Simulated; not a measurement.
# PbNCa3, PBE: a self-consistent calculation at fixed positions

Program: an electronic-structure code (development build), plane waves with its own PAW datasets. The cell matches entry 1527233 of the Crystallography Open Database, at 1.000 times its volume per atom.

## Input

Lengths are in Å, energies in eV and positions fractional. Keys for the starting density, mixing and convergence are left out.

```yaml
crystal:
  lattice:
    - [4.954425, 0.0, 0.0]
    - [0.0, 4.954425, 0.0]
    - [0.0, 0.0, 4.954425]
  atoms:
    - { symbol: Pb, position: [0.5, 0.5, 0.5] }
    - { symbol: "N", position: [0.0, 0.0, 0.0] }
    - { symbol: Ca, position: [0.0, 0.5, 0.5] }
    - { symbol: Ca, position: [0.5, 0.0, 0.5] }
    - { symbol: Ca, position: [0.5, 0.5, 0.0] }
kpoints:
  mp_grid: { grid: [4, 4, 4], shift: [0.0, 0.0, 0.0] }
magnetization:
  spin_polarized: false
scf:
  occupations: { method: fermi_dirac }
  lower_state_search: "off"
hamiltonian:
  pseudopotentials: { kind: paw }
  xc: pbe
basis:
  ecutwfc: 420
```

## Result

- Free energy: -17731.6565 eV per cell, -3546.3313 eV per atom (its zero depends on the PAW datasets)
- Energy extrapolated to zero smearing: -17731.6116 eV per cell
- Valence electrons: 49
- k-points at the start of the run: 10
- Spin: not polarised

Electrons near each atom are the smooth valence density's integral over a sphere (radii in Å: Pb 1.40, N 1.02, Ca 1.40). The spheres may overlap, only waves up to 11 Å⁻¹ are summed, and the values aren't ionic charges.

| Atom | Electrons |
|---|---|
| Pb 1 | 13.03 |
| N 2 | 4.26 |
| Ca 3 | 8.86 |
| Ca 4 | 8.86 |
| Ca 5 | 8.86 |

Long-wave Fourier components of the smooth valence density, as its integral over the cell times exp(-iG·r), in electrons:

| h k l | d, Å | Re | Im |
|---|---|---|---|
| 0 0 1 | 4.954 | -14.2 | 0.00 |
| 0 1 0 | 4.954 | -14.2 | 0.00 |
| 1 0 0 | 4.954 | -14.2 | 0.00 |
| 0 1 1 | 3.503 | 6.44 | 0.00 |
| 0 1 -1 | 3.503 | 6.44 | 0.00 |
| 1 0 1 | 3.503 | 6.44 | 0.00 |
| 1 0 -1 | 3.503 | 6.44 | 0.00 |
| 1 1 0 | 3.503 | 6.44 | 0.00 |
| 1 -1 0 | 3.503 | 6.44 | 0.00 |
| 1 1 1 | 2.860 | 12.3 | 0.00 |
| 1 1 -1 | 2.860 | 12.3 | 0.00 |
| 1 -1 1 | 2.860 | 12.3 | 0.00 |
| 1 -1 -1 | 2.860 | 12.3 | 0.00 |
| 0 0 2 | 2.477 | 22.6 | 0.00 |

This state isn't known to be the ground state.
